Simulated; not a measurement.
# NiF6Ba, PBE with spin-orbit coupling: a self-consistent calculation at fixed positions

Program: an electronic-structure code (development build), plane waves with its own PAW datasets. The cell is a known structure type with other elements put in, then strained and with its atoms displaced. It was generated, and needn't be a real material.

## Input

Lengths are in Å, energies in eV and positions fractional. Keys for the starting density, mixing and convergence are left out.

```yaml
crystal:
  lattice:
    - [4.998405, -0.088209, -0.041487]
    - [-0.712253, 4.877415, 0.093055]
    - [-0.652974, -0.597118, 4.890515]
  atoms:
    - { symbol: Ni, position: [0.996763, 0.000385, 0.000636], spin: 2, spin_axis: [-0.13139, -0.12015, 0.98402] }
    - { symbol: F, position: [0.710542, 0.792134, 0.106283] }
    - { symbol: F, position: [0.092331, 0.7175, 0.792566] }
    - { symbol: F, position: [0.780554, 0.102518, 0.710212] }
    - { symbol: F, position: [0.274303, 0.218008, 0.889701] }
    - { symbol: F, position: [0.90171, 0.282211, 0.20897] }
    - { symbol: F, position: [0.210803, 0.903071, 0.27728] }
    - { symbol: Ba, position: [0.502267, 0.507666, 0.499762] }
kpoints:
  mp_grid: { grid: [4, 4, 4], shift: [0.0, 0.0, 0.5] }
magnetization:
  noncollinear: true
  spin_orbit: true
scf:
  occupations: { method: fermi_dirac, width: 0.0469 }
hamiltonian:
  pseudopotentials: { kind: paw_fr }
  xc: pbe
basis:
  ecutwfc: 420
```

## Result

- Free energy: -16647.2171 eV per cell, -2080.9021 eV per atom (its zero depends on the PAW datasets)
- Energy extrapolated to zero smearing: -16647.2171 eV per cell
- Valence electrons: 70
- k-points at the start of the run: 64
- Spin: spinor wavefunctions, with every site's spin moment under 0.01 μB

Electrons near each atom are the smooth valence density's integral over a sphere (radii in Å: Ni 1.38, F 0.96, Ba 1.40). The spheres may overlap, only waves up to 11 Å⁻¹ are summed, and the values aren't ionic charges.

| Atom | Electrons |
|---|---|
| Ni 1 | 19.42 |
| F 2 | 6.69 |
| F 3 | 6.66 |
| F 4 | 6.67 |
| F 5 | 6.68 |
| F 6 | 6.66 |
| F 7 | 6.69 |
| Ba 8 | 7.26 |

Long-wave Fourier components of the smooth valence density, as its integral over the cell times exp(-iG·r), in electrons:

| h k l | d, Å | Re | Im |
|---|---|---|---|
| 0 0 1 | 4.895 | 20.1 | -0.05 |
| 1 0 0 | 4.875 | 20.3 | 0.57 |
| 0 1 0 | 4.838 | 20.2 | -0.03 |
| 1 -1 0 | 3.782 | 16.7 | 1.00 |
| 1 0 -1 | 3.753 | 16.8 | -0.28 |
| 0 1 -1 | 3.639 | 15.5 | 0.58 |
| 0 1 1 | 3.272 | 19.9 | -0.29 |
| 1 0 1 | 3.217 | 19.9 | -0.15 |
| 1 1 0 | 3.167 | 18.7 | 0.00 |
| 1 -1 -1 | 3.046 | 15.9 | 0.41 |
| 1 -1 1 | 2.942 | 16.6 | 0.40 |
| 1 1 -1 | 2.891 | 17.0 | 0.57 |
| 1 1 1 | 2.475 | -13.0 | -0.40 |
| 0 0 2 | 2.447 | -0.90 | -0.66 |

This state isn't known to be the ground state.
